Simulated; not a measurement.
# Zr4Zn8, PBE: a self-consistent calculation at fixed positions

Program: an electronic-structure code (development build), plane waves with its own PAW datasets. The cell is strained, with displaced atoms. It was generated, and needn't be a real material.

## Input

Lengths are in Å, energies in eV and positions fractional. Keys for the starting density, mixing and convergence are left out.

```yaml
crystal:
  lattice:
    - [-3.709987, -0.139644, 3.614603]
    - [3.637359, -0.100487, 3.541976]
    - [0.039157, 7.201358, -0.240131]
  atoms:
    - { symbol: Zr, position: [0.013323, 0.991786, 0.991029] }
    - { symbol: Zr, position: [0.492692, 0.478775, 0.494499] }
    - { symbol: Zr, position: [0.994022, 0.483134, 0.2702] }
    - { symbol: Zr, position: [0.529906, 0.003992, 0.745075] }
    - { symbol: Zn, position: [0.99267, 0.266534, 0.619905] }
    - { symbol: Zn, position: [0.483146, 0.768423, 0.115936] }
    - { symbol: Zn, position: [0.23523, 0.499493, 0.883616] }
    - { symbol: Zn, position: [0.754591, 0.004793, 0.364515] }
    - { symbol: Zn, position: [0.246745, 0.01306, 0.367961] }
    - { symbol: Zn, position: [0.765745, 0.521587, 0.855755] }
    - { symbol: Zn, position: [0.993052, 0.758734, 0.633049] }
    - { symbol: Zn, position: [0.50941, 0.232728, 0.128827] }
kpoints:
  mp_grid: { grid: [4, 4, 3], shift: [0.0, 0.0, 0.5] }
magnetization:
  spin_polarized: false
scf:
  occupations: { method: fermi_dirac }
  lower_state_search: "off"
hamiltonian:
  pseudopotentials: { kind: paw }
  xc: pbe
basis:
  ecutwfc: 420
```

## Result

- Free energy: -43289.8497 eV per cell, -3607.4875 eV per atom (its zero depends on the PAW datasets)
- Energy extrapolated to zero smearing: -43289.6623 eV per cell
- Valence electrons: 144
- k-points at the start of the run: 26
- Spin: not polarised

Electrons near each atom are the smooth valence density's integral over a sphere (radii in Å: Zr 1.40, Zn 1.40). The spheres may overlap, only waves up to 11 Å⁻¹ are summed, and the values aren't ionic charges.

| Atom | Electrons |
|---|---|
| Zr 1 | 10.10 |
| Zr 2 | 10.12 |
| Zr 3 | 10.08 |
| Zr 4 | 10.05 |
| Zn 5 | 11.74 |
| Zn 6 | 11.62 |
| Zn 7 | 11.64 |
| Zn 8 | 11.70 |
| Zn 9 | 11.67 |
| Zn 10 | 11.67 |
| Zn 11 | 11.70 |
| Zn 12 | 11.64 |

Long-wave Fourier components of the smooth valence density, as the integral over the cell of the density times exp(-iG·r), in electrons:

| h k l | d, Å | Re | Im |
|---|---|---|---|
| 0 0 1 | 7.189 | -0.96 | 0.33 |
| 1 0 0 | 5.172 | 2.73 | 1.33 |
| 0 1 0 | 5.072 | 2.01 | -1.71 |
| 1 0 -1 | 4.313 | -8.27 | -15.9 |
| 0 1 -1 | 4.226 | -3.74 | 18.1 |
| 1 0 1 | 4.093 | -14.6 | 10.9 |
| 0 1 1 | 4.067 | -11.3 | -9.65 |
| 1 -1 0 | 3.673 | -3.62 | -0.15 |
| 0 0 2 | 3.595 | -2.80 | 2.42 |
| 1 1 0 | 3.572 | -3.91 | 1.75 |
| 1 1 -1 | 3.287 | 0.47 | 2.01 |
| 1 -1 -1 | 3.284 | -2.73 | -0.59 |
| 1 -1 1 | 3.258 | -1.48 | 2.10 |
| 1 1 1 | 3.117 | -2.01 | -1.74 |

This state isn't known to be the ground state.
